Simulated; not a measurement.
# S2Ba3NaO6, r2SCAN: a self-consistent calculation at fixed positions

Program: an electronic-structure code (development build), plane waves with its own PAW datasets. The cell is a known structure type with other elements put in, then strained and with its atoms displaced. It was generated, and needn't be a real material.

## Input

Lengths are in Å, energies in eV and positions fractional. Keys for the starting density, mixing and convergence are left out.

```yaml
crystal:
  lattice:
    - [3.00473, 5.344821, -0.085507]
    - [-2.844839, 5.252508, -0.114307]
    - [0.036313, -0.145459, 7.482163]
  atoms:
    - { symbol: S, position: [0.325446, 0.329975, 0.207069] }
    - { symbol: S, position: [0.662811, 0.670012, 0.790178] }
    - { symbol: Ba, position: [0.355793, 0.309525, 0.624141] }
    - { symbol: Ba, position: [0.663799, 0.660375, 0.388616] }
    - { symbol: Na, position: [0.013332, 0.013585, 0.493161] }
    - { symbol: O, position: [0.181654, 0.197737, 0.297054] }
    - { symbol: O, position: [0.613389, 0.18983, 0.270486] }
    - { symbol: O, position: [0.17984, 0.610897, 0.29132] }
    - { symbol: O, position: [0.407393, 0.803092, 0.697811] }
    - { symbol: O, position: [0.797693, 0.816477, 0.699002] }
    - { symbol: O, position: [0.80109, 0.382793, 0.718356] }
    - { symbol: Ba, position: [0.987113, 0.986306, 0.00014] }
kpoints:
  mp_grid: { grid: [4, 4, 3], shift: [0.0, 0.0, 0.0] }
magnetization:
  spin_polarized: false
scf:
  occupations: { method: fermi_dirac, width: 0.0533 }
  lower_state_search: "off"
hamiltonian:
  pseudopotentials: { kind: paw }
  xc: r2scan
basis:
  ecutwfc: 500
```

## Result

- Free energy: -24608.6061 eV per cell, -2050.7172 eV per atom (its zero depends on the PAW datasets)
- Energy extrapolated to zero smearing: -24608.5766 eV per cell
- Valence electrons: 87
- k-points at the start of the run: 26
- Spin: not polarised

Electrons near each atom are the smooth valence density's integral over a sphere (radii in Å: S 1.32, Ba 1.40, Na 1.40, O 0.95). The spheres may overlap, only waves up to 11 Å⁻¹ are summed, and the values aren't ionic charges.

| Atom | Electrons |
|---|---|
| S 1 | 7.65 |
| S 2 | 7.94 |
| Ba 3 | 7.41 |
| Ba 4 | 7.42 |
| Na 5 | 8.33 |
| O 6 | 5.79 |
| O 7 | 5.84 |
| O 8 | 5.88 |
| O 9 | 5.97 |
| O 10 | 5.77 |
| O 11 | 5.89 |
| Ba 12 | 7.34 |

Long-wave Fourier components of the smooth valence density, as its integral over the cell times exp(-iG·r), in electrons:

| h k l | d, Å | Re | Im |
|---|---|---|---|
| 0 0 1 | 7.478 | -18.1 | -0.07 |
| 1 1 0 | 5.294 | 1.95 | -0.58 |
| 1 0 0 | 5.187 | 1.83 | 1.26 |
| 0 1 0 | 5.052 | 3.74 | -0.90 |
| 1 1 -1 | 4.401 | -9.85 | 3.57 |
| 1 0 -1 | 4.281 | 14.3 | 3.42 |
| 1 1 1 | 4.244 | 13.9 | 2.89 |
| 1 0 1 | 4.244 | -11.4 | -1.60 |
| 0 1 -1 | 4.241 | 12.2 | -0.34 |
| 0 1 1 | 4.134 | -11.5 | 0.25 |
| 0 0 2 | 3.739 | -18.2 | -0.94 |
| 1 1 -2 | 3.111 | 7.85 | -2.06 |
| 2 1 0 | 3.064 | 15.4 | 0.78 |
| 1 0 -2 | 3.047 | 14.0 | -4.13 |

This state isn't known to be the ground state.
